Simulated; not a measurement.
# F6NbK2, PBE0: a self-consistent calculation at fixed positions

Program: an electronic-structure code (development build), plane waves with its own PAW datasets. The cell is a known structure type with other elements put in, then strained and with its atoms displaced. It was generated, and needn't be a real material.

## Input

Lengths are in Å, energies in eV and positions fractional. Keys for the starting density, mixing and convergence are left out.

```yaml
crystal:
  lattice:
    - [5.685975, 0.015259, 0.019198]
    - [-2.829773, 4.864246, 0.000201]
    - [0.015641, 0.009219, 4.612284]
  atoms:
    - { symbol: F, position: [0.124574, 0.815173, 0.233027] }
    - { symbol: F, position: [0.167265, 0.353962, 0.268894] }
    - { symbol: F, position: [0.689927, 0.8269, 0.25294] }
    - { symbol: F, position: [0.867512, 0.163355, 0.719376] }
    - { symbol: F, position: [0.305125, 0.161184, 0.744691] }
    - { symbol: F, position: [0.841889, 0.666879, 0.751578] }
    - { symbol: Nb, position: [0.011452, 0.991595, 0.024788] }
    - { symbol: K, position: [0.32943, 0.654013, 0.708145] }
    - { symbol: K, position: [0.652295, 0.328711, 0.284568] }
kpoints:
  mp_grid: { grid: [2, 2, 2], shift: [0, 0, 0] }
magnetization:
  spin_polarized: false
scf:
  occupations: { method: cold, width: 0.0391 }
hamiltonian:
  pseudopotentials: { kind: paw }
  xc: pbe0
basis:
  ecutwfc: 420
```

## Result

The hybrid ran on the mesh above. Its free energy and density were then corrected to a 4×4×4 mesh, by adding the change that a PBE run showed between the two meshes.

- Free energy: -12489.7138 eV per cell, -1387.7460 eV per atom (its zero depends on the PAW datasets)
- Valence electrons: 73
- k-points at the start of the run: 8
- Spin: not polarised

Electrons near each atom are the smooth valence density's integral over a sphere (radii in Å: F 0.96, Nb 1.40, K 1.40). The spheres may overlap, only waves up to 11 Å⁻¹ are summed, and the values aren't ionic charges.

| Atom | Electrons |
|---|---|
| F 1 | 6.90 |
| F 2 | 6.75 |
| F 3 | 6.81 |
| F 4 | 6.75 |
| F 5 | 6.80 |
| F 6 | 6.76 |
| Nb 7 | 12.40 |
| K 8 | 7.85 |
| K 9 | 7.84 |

Long-wave Fourier components of the smooth valence density, as its integral over the cell times exp(-iG·r), in electrons:

| h k l | d, Å | Re | Im |
|---|---|---|---|
| 1 0 0 | 4.922 | 13.4 | -1.06 |
| 1 -1 0 | 4.899 | 12.8 | -0.88 |
| 0 1 0 | 4.872 | 7.44 | 1.10 |
| 0 0 1 | 4.612 | 4.31 | -1.38 |
| 1 0 1 | 3.379 | 9.86 | -1.09 |
| 1 -1 1 | 3.365 | 7.10 | -3.96 |
| 0 1 1 | 3.356 | 9.96 | 2.54 |
| 1 0 -1 | 3.353 | 6.41 | -0.47 |
| 1 -1 -1 | 3.352 | 9.09 | -2.90 |
| 0 1 -1 | 3.343 | 7.10 | 2.36 |
| 2 -1 0 | 2.843 | 6.42 | -0.33 |
| 1 1 0 | 2.827 | 4.69 | 2.35 |
| 1 -2 0 | 2.814 | 5.15 | -2.16 |
| 2 0 0 | 2.461 | -10.6 | -1.13 |

This state isn't known to be the ground state.
